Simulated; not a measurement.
# Tl11Ta11, PBE: a self-consistent calculation at fixed positions

Program: an electronic-structure code (development build), plane waves with its own PAW datasets. The cell is a slab in vacuum. It was generated, and needn't be a real material.

## Input

Lengths are in Å, energies in eV and positions fractional. Keys for the starting density, mixing and convergence are left out.

```yaml
crystal:
  lattice:
    - [3.434752, 0.0, 0.0]
    - [0.002326, -3.463091, 0.0]
    - [0.0, 0.0, 53.75939275]
  atoms:
    - { symbol: Tl, position: [0.500632, 0.45882, 0.15811191] }
    - { symbol: Tl, position: [0.522042, 0.544204, 0.22568372] }
    - { symbol: Tl, position: [0.520731, 0.55252, 0.2862205] }
    - { symbol: Tl, position: [0.638518, 0.428194, 0.35387094] }
    - { symbol: Tl, position: [0.536332, 0.475993, 0.42075806] }
    - { symbol: Tl, position: [0.596806, 0.469718, 0.48605495] }
    - { symbol: Tl, position: [0.552254, 0.529042, 0.54868819] }
    - { symbol: Tl, position: [0.580685, 0.379568, 0.61582799] }
    - { symbol: Tl, position: [0.573571, 0.474978, 0.68102416] }
    - { symbol: Tl, position: [0.626572, 0.475014, 0.74623624] }
    - { symbol: Tl, position: [0.678955, 0.45191, 0.8105463] }
    - { symbol: Ta, position: [0.973753, 0.008734, 0.19544006] }
    - { symbol: Ta, position: [0.010137, 0.981936, 0.25686826] }
    - { symbol: Ta, position: [0.025414, 0.020025, 0.32548698] }
    - { symbol: Ta, position: [0.137431, 0.995139, 0.38669784] }
    - { symbol: Ta, position: [0.058712, 0.955061, 0.45448168] }
    - { symbol: Ta, position: [0.054222, 0.063917, 0.5198731] }
    - { symbol: Ta, position: [0.081507, 0.978207, 0.58620276] }
    - { symbol: Ta, position: [0.093969, 0.023345, 0.64939524] }
    - { symbol: Ta, position: [0.144845, 0.000858, 0.71329007] }
    - { symbol: Ta, position: [0.092031, 0.020627, 0.78355909] }
    - { symbol: Ta, position: [0.120474, 0.0187, 0.8418881] }
kpoints:
  mp_grid: { grid: [5, 5, 1], shift: [0.0, 0.0, 0.0] }
magnetization:
  spin_polarized: false
scf:
  occupations: { method: fermi_dirac }
  lower_state_search: "off"
hamiltonian:
  pseudopotentials: { kind: paw }
  xc: pbe
efield:
  axis: 3
  dipole_correction: true
basis:
  ecutwfc: 420
```

## Result

- Free energy: -235115.7768 eV per cell, -10687.0808 eV per atom (its zero depends on the PAW datasets)
- Energy extrapolated to zero smearing: -235115.3828 eV per cell
- Valence electrons: 286
- k-points at the start of the run: 13
- Spin: not polarised

Electrons near each atom are the smooth valence density's integral over a sphere (radii in Å: Tl 1.40, Ta 1.40). The spheres may overlap, only waves up to 11 Å⁻¹ are summed, and the values aren't ionic charges.

| Atom | Electrons |
|---|---|
| Tl 1 | 11.29 |
| Tl 2 | 11.64 |
| Tl 3 | 11.54 |
| Tl 4 | 11.72 |
| Tl 5 | 11.52 |
| Tl 6 | 11.57 |
| Tl 7 | 11.56 |
| Tl 8 | 11.66 |
| Tl 9 | 11.59 |
| Tl 10 | 11.48 |
| Tl 11 | 11.75 |
| Ta 12 | 10.98 |
| Ta 13 | 11.12 |
| Ta 14 | 11.08 |
| Ta 15 | 10.99 |
| Ta 16 | 10.98 |
| Ta 17 | 11.06 |
| Ta 18 | 11.00 |
| Ta 19 | 11.04 |
| Ta 20 | 10.99 |
| Ta 21 | 11.13 |
| Ta 22 | 10.87 |

Long-wave Fourier components of the smooth valence density, as its integral over the cell times exp(-iG·r), in electrons:

| h k l | d, Å | Re | Im |
|---|---|---|---|
| 0 0 1 | 53.759 | -98.3 | 1.45 |
| 0 0 2 | 26.880 | -62.7 | 1.36 |
| 0 0 3 | 17.920 | -19.7 | 1.67 |
| 0 0 4 | 13.440 | 13.7 | -2.14 |
| 0 0 5 | 10.752 | 25.3 | -4.24 |
| 0 0 6 | 8.960 | 18.2 | -0.30 |
| 0 0 7 | 7.680 | -4.74 | 6.64 |
| 0 0 8 | 6.720 | -9.21 | 3.17 |
| 0 0 9 | 5.973 | -12.2 | -7.52 |
| 0 0 10 | 5.376 | -6.17 | -4.51 |
| 0 0 11 | 4.887 | 6.97 | 8.19 |
| 0 0 12 | 4.480 | 6.29 | -2.90 |
| 0 0 13 | 4.135 | 4.38 | 3.20 |
| 0 0 14 | 3.840 | -0.20 | 0.80 |

This state isn't known to be the ground state.
